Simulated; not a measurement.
# Cr2H2Pr, PBE +U: a self-consistent calculation at fixed positions

Program: an electronic-structure code (development build), plane waves with its own PAW datasets. The cell is a known structure type with other elements put in, at an estimated volume. It was generated, and needn't be a real material.

## Input

Lengths are in Å, energies in eV and positions fractional. Keys for the starting density, mixing and convergence are left out.

```yaml
crystal:
  lattice:
    - [3.97347276, 0.0, 0.0]
    - [-1.98673638, 3.44112962, 0.0]
    - [0.0, 0.0, 4.0566387]
  atoms:
    - { symbol: Cr, position: [0.3333, 0.6667, 0.5], spin: 3.0 }
    - { symbol: Cr, position: [0.6666, 0.3333, 0.5], spin: -3.0 }
    - { symbol: H, position: [0.6667, 0.3333, 0.0], spin: 0.0 }
    - { symbol: H, position: [0.3334, 0.6667, 0.0], spin: 0.0 }
    - { symbol: Pr, position: [0.0, 0.0, 0.0], spin: 2.0 }
kpoints:
  mp_grid: { grid: [5, 5, 5], shift: [0.0, 0.0, 0.5] }
magnetization:
  spin_polarized: true
scf:
  occupations: { method: fermi_dirac }
hamiltonian:
  pseudopotentials: { kind: paw }
  xc: pbe
  hubbard:
    projectors: all-electron-ortho-atomic
    sites:
      - { species: Cr, l: d, u_eff: 5.84 }
      - { species: Pr, l: f, u_eff: 6.08 }
basis:
  ecutwfc: 420
```

## Result

- Free energy: -13713.4723 eV per cell, -2742.6945 eV per atom (its zero depends on the PAW datasets)
- Energy extrapolated to zero smearing: -13713.4430 eV per cell
- Valence electrons: 43
- k-points at the start of the run: 63 (the crystal's symmetry wasn't imposed)
- Spin: collinear
- Total spin moment of the cell: about 2.2 μB

Electrons near each atom are the smooth valence density's integral over a sphere (radii in Å: Cr 1.40, H 0.66, Pr 1.40). The spheres may overlap, only waves up to 11 Å⁻¹ are summed, and the values aren't ionic charges. The spin moments are the program's own, from other spheres that don't overlap.

| Atom | Electrons | Spin moment, μB |
|---|---|---|
| Cr 1 | 13.79 | 3.27 |
| Cr 2 | 13.79 | -3.26 |
| H 3 | 0.70 | 0.01 |
| H 4 | 0.70 | -0.02 |
| Pr 5 | 10.69 | 1.88 |

Long-wave Fourier components of the smooth valence density, as its integral over the cell times exp(-iG·r), in electrons:

| h k l | d, Å | Re | Im |
|---|---|---|---|
| 0 0 1 | 4.057 | -12.6 | 0.00 |
| 0 1 0 | 3.441 | -4.29 | 0.00 |
| 1 0 0 | 3.441 | -4.30 | 0.00 |
| 1 -1 0 | 3.441 | -4.30 | 0.00 |
| 0 1 1 | 2.624 | 12.5 | 0.00 |
| 0 1 -1 | 2.624 | 12.4 | 0.00 |
| 1 0 1 | 2.624 | 12.5 | 0.00 |
| 1 0 -1 | 2.624 | 12.4 | 0.00 |
| 1 -1 1 | 2.624 | 12.4 | 0.01 |
| 1 -1 -1 | 2.624 | 12.4 | 0.01 |
| 0 0 2 | 2.028 | 17.1 | 0.00 |
| 1 1 0 | 1.987 | 16.6 | 0.00 |
| 1 -2 0 | 1.987 | 16.6 | 0.01 |
| 2 -1 0 | 1.987 | 16.6 | 0.01 |

This state isn't known to be the ground state. An open f shell has many self-consistent states, and a run often ends in a higher one.
